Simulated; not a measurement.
# HgAuLi2, PBE: a self-consistent calculation at fixed positions

Program: an electronic-structure code (development build), plane waves with its own PAW datasets. The cell is a known structure type with other elements put in, then strained and with its atoms displaced. It was generated, and needn't be a real material.

## Input

Lengths are in Å, energies in eV and positions fractional. Keys for the starting density, mixing and convergence are left out.

```yaml
crystal:
  lattice:
    - [-0.034099, 3.249623, 3.1636]
    - [3.032883, -0.023001, 3.152501]
    - [3.018147, 3.223788, -0.008264]
  atoms:
    - { symbol: Hg, position: [0.977271, 0.021694, 0.992487] }
    - { symbol: Au, position: [0.785255, 0.772486, 0.70332] }
    - { symbol: Li, position: [0.439559, 0.436337, 0.547026] }
    - { symbol: Li, position: [0.270752, 0.217763, 0.241245] }
kpoints:
  mp_grid: { grid: [5, 5, 5], shift: [0.5, 0.0, 0.5] }
magnetization:
  spin_polarized: false
scf:
  occupations: { method: fermi_dirac }
  lower_state_search: "off"
hamiltonian:
  pseudopotentials: { kind: paw }
  xc: pbe
basis:
  ecutwfc: 420
```

## Result

- Free energy: -27373.1736 eV per cell, -6843.2934 eV per atom (its zero depends on the PAW datasets)
- Energy extrapolated to zero smearing: -27373.1596 eV per cell
- Valence electrons: 45
- k-points at the start of the run: 63
- Spin: not polarised

Electrons near each atom are the smooth valence density's integral over a sphere (radii in Å: Hg 1.40, Au 1.40, Li 1.40). The spheres may overlap, only waves up to 11 Å⁻¹ are summed, and the values aren't ionic charges.

| Atom | Electrons |
|---|---|
| Hg 1 | 18.82 |
| Au 2 | 18.01 |
| Li 3 | 3.02 |
| Li 4 | 2.86 |

Long-wave Fourier components of the smooth valence density, as its integral over the cell times exp(-iG·r), in electrons:

| h k l | d, Å | Re | Im |
|---|---|---|---|
| 1 0 0 | 3.662 | 15.1 | 12.5 |
| 0 1 0 | 3.644 | 14.7 | 8.64 |
| 0 0 1 | 3.622 | 8.48 | 12.2 |
| 1 1 1 | 3.609 | 11.2 | -11.6 |
| 1 0 1 | 3.248 | 0.58 | 1.93 |
| 1 1 0 | 3.162 | 1.03 | 5.64 |
| 0 1 1 | 3.042 | 0.93 | -3.20 |
| 2 1 1 | 2.267 | 19.8 | 0.56 |
| 0 1 -1 | 2.265 | 19.6 | -4.02 |
| 1 -1 0 | 2.238 | 20.1 | 1.29 |
| 1 1 2 | 2.203 | 19.9 | 3.29 |
| 1 0 -1 | 2.199 | 18.7 | -2.48 |
| 1 2 1 | 2.186 | 19.1 | -0.72 |
| 2 0 1 | 1.952 | 5.02 | -3.43 |

This state isn't known to be the ground state.
